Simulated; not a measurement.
# Pd4Ce2, r2SCAN: a self-consistent calculation at fixed positions

Program: an electronic-structure code (development build), plane waves with its own PAW datasets. The cell is strained, with displaced atoms. It was generated, and needn't be a real material.

## Input

Lengths are in Å, energies in eV and positions fractional. Keys for the starting density, mixing and convergence are left out.

```yaml
crystal:
  lattice:
    - [-1.947692, 6.201156, 5.057824]
    - [4.313907, 0.08748, 0.065609]
    - [2.122653, 2.066125, -4.98311]
  atoms:
    - { symbol: Pd, position: [0.394864, 0.300517, 0.871578] }
    - { symbol: Pd, position: [0.884978, 0.266091, 0.37622] }
    - { symbol: Pd, position: [0.120763, 0.754997, 0.633149] }
    - { symbol: Pd, position: [0.619782, 0.761399, 0.124574] }
    - { symbol: Ce, position: [0.994891, 0.00649, 0.006264] }
    - { symbol: Ce, position: [0.50417, 0.00635, 0.533951] }
kpoints:
  mp_grid: { grid: [3, 5, 4], shift: [0.5, 0.0, 0.0] }
magnetization:
  spin_polarized: false
scf:
  occupations: { method: fermi_dirac, width: 0.0351 }
  lower_state_search: standard
hamiltonian:
  pseudopotentials: { kind: paw }
  xc: r2scan
basis:
  ecutwfc: 500
```

## Result

- Free energy: -41122.0484 eV per cell, -6853.6747 eV per atom (its zero depends on the PAW datasets)
- Energy extrapolated to zero smearing: -41121.9942 eV per cell
- Valence electrons: 96
- k-points at the start of the run: 31
- Spin: not polarised

Electrons near each atom are the smooth valence density's integral over a sphere (radii in Å: Pd 1.40, Ce 1.40). The spheres may overlap, only waves up to 11 Å⁻¹ are summed, and the values aren't ionic charges.

| Atom | Electrons |
|---|---|
| Pd 1 | 17.10 |
| Pd 2 | 17.08 |
| Pd 3 | 17.08 |
| Pd 4 | 17.10 |
| Ce 5 | 9.13 |
| Ce 6 | 9.15 |

Long-wave Fourier components of the smooth valence density, as its integral over the cell times exp(-iG·r), in electrons:

| h k l | d, Å | Re | Im |
|---|---|---|---|
| 1 0 0 | 7.688 | -0.74 | 1.32 |
| 0 0 1 | 5.166 | 0.45 | 2.35 |
| 1 0 -1 | 5.032 | -45.4 | 3.57 |
| 0 1 0 | 4.006 | 8.84 | 0.21 |
| 1 -1 -1 | 3.919 | 12.7 | 2.24 |
| 2 0 0 | 3.844 | 19.4 | -0.41 |
| 1 0 1 | 3.799 | 9.76 | -1.43 |
| 0 1 1 | 3.792 | -2.08 | -0.16 |
| 1 -1 0 | 3.707 | 0.80 | 2.43 |
| 2 0 -1 | 3.643 | 0.81 | -2.51 |
| 1 1 0 | 3.416 | 2.87 | 2.32 |
| 2 -1 -1 | 3.253 | -0.51 | -0.79 |
| 1 1 1 | 3.045 | -36.6 | 6.36 |
| 2 -1 0 | 2.923 | -36.5 | -2.61 |

This state isn't known to be the ground state.
